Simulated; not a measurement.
# KF2, PBE: a self-consistent calculation at fixed positions

Program: an electronic-structure code (development build), plane waves with its own PAW datasets. The cell is a known structure type with other elements put in, at an estimated volume. It was generated, and needn't be a real material.

## Input

Lengths are in Å, energies in eV and positions fractional. Keys for the starting density, mixing and convergence are left out.

```yaml
crystal:
  lattice:
    - [0.0, 2.97268, 2.97268]
    - [2.97268, 0.0, 2.97268]
    - [2.97268, 2.97268, 0.0]
  atoms:
    - { symbol: K, position: [0.0, 0.0, 0.0] }
    - { symbol: F, position: [0.25, 0.25, 0.25] }
    - { symbol: F, position: [0.75, 0.75, 0.75] }
kpoints:
  mp_grid: { grid: [5, 5, 5], shift: [0.0, 0.0, 0.0] }
magnetization:
  spin_polarized: false
scf:
  occupations: { method: fermi_dirac }
  lower_state_search: "off"
hamiltonian:
  pseudopotentials: { kind: paw }
  xc: pbe
basis:
  ecutwfc: 420
```

## Result

- Free energy: -3153.8763 eV per cell, -1051.2921 eV per atom (its zero depends on the PAW datasets)
- Energy extrapolated to zero smearing: -3153.7610 eV per cell
- Valence electrons: 23
- k-points at the start of the run: 10
- Spin: not polarised

Electrons near each atom are the smooth valence density's integral over a sphere (radii in Å: K 1.40, F 0.96). The spheres may overlap, only waves up to 11 Å⁻¹ are summed, and the values aren't ionic charges.

| Atom | Electrons |
|---|---|
| K 1 | 7.91 |
| F 2 | 6.50 |
| F 3 | 6.50 |

Long-wave Fourier components of the smooth valence density, as its integral over the cell times exp(-iG·r), in electrons:

| h k l | d, Å | Re | Im |
|---|---|---|---|
| 0 0 1 | 3.433 | 5.69 | 0.00 |
| 0 1 0 | 3.433 | 5.69 | 0.00 |
| 1 0 0 | 3.433 | 5.69 | 0.00 |
| 1 1 1 | 3.433 | 5.69 | 0.00 |
| 0 1 1 | 2.973 | -5.77 | 0.00 |
| 1 0 1 | 2.973 | -5.77 | 0.00 |
| 1 1 0 | 2.973 | -5.77 | 0.00 |
| 1 2 1 | 2.102 | 11.5 | 0.00 |
| 2 1 1 | 2.102 | 11.5 | 0.00 |
| 0 1 -1 | 2.102 | 11.5 | 0.00 |
| 1 0 -1 | 2.102 | 11.5 | 0.00 |
| 1 1 2 | 2.102 | 11.5 | 0.00 |
| 1 -1 0 | 2.102 | 11.5 | 0.00 |
| 0 1 2 | 1.793 | 2.33 | 0.00 |

This state isn't known to be the ground state.
